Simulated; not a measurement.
# Al, PBE: a self-consistent calculation at fixed positions

Program: an electronic-structure code (development build), plane waves with its own PAW datasets. The system is an isolated atom, molecule or cluster in a periodic box.

## Input

Lengths are in Å, energies in eV and positions fractional. Keys for the starting density, mixing and convergence are left out.

```yaml
crystal:
  lattice:
    - [7.617795, 0.0, 0.0]
    - [0.0, 7.669095, 0.0]
    - [0.0, 0.0, 7.851991]
  atoms:
    - { symbol: Al, position: [0.011746, 0.979721, 0.632227] }
kpoints:
  mp_grid: { grid: [1, 1, 1], shift: [0.0, 0.0, 0.0] }
magnetization:
  spin_polarized: false
scf:
  occupations: { method: fermi_dirac }
  lower_state_search: "off"
hamiltonian:
  pseudopotentials: { kind: paw }
  xc: pbe
basis:
  ecutwfc: 420
```

## Result

- Free energy: -533.9821 eV per cell, -533.9821 eV per atom (its zero depends on the PAW datasets)
- Energy extrapolated to zero smearing: -533.8470 eV per cell
- Valence electrons: 3
- k-points at the start of the run: 1
- Spin: not polarised

Electrons near each atom are the smooth valence density's integral over a sphere (radii in Å: Al 1.40). The spheres may overlap, only waves up to 11 Å⁻¹ are summed, and the values aren't ionic charges.

| Atom | Electrons |
|---|---|
| Al 1 | 1.54 |

Long-wave Fourier components of the smooth valence density, as its integral over the cell times exp(-iG·r), in electrons:

| h k l | d, Å | Re | Im |
|---|---|---|---|
| 0 0 1 | 7.852 | -1.52 | 1.67 |
| 0 1 0 | 7.669 | 2.22 | 0.28 |
| 1 0 0 | 7.618 | 2.23 | -0.17 |
| 0 1 1 | 5.486 | -1.30 | 1.11 |
| 0 1 -1 | 5.486 | -0.98 | -1.40 |
| 1 0 1 | 5.468 | -1.05 | 1.34 |
| 1 0 -1 | 5.468 | -1.24 | -1.17 |
| 1 1 0 | 5.405 | 1.69 | 0.09 |
| 1 -1 0 | 5.405 | 1.66 | -0.34 |
| 1 1 1 | 4.452 | -0.92 | 0.91 |
| 1 1 -1 | 4.452 | -0.82 | -1.00 |
| 1 -1 1 | 4.452 | -0.67 | 1.11 |
| 1 -1 -1 | 4.452 | -1.05 | -0.76 |
| 0 0 2 | 3.926 | -0.09 | -0.99 |

This state isn't known to be the ground state.
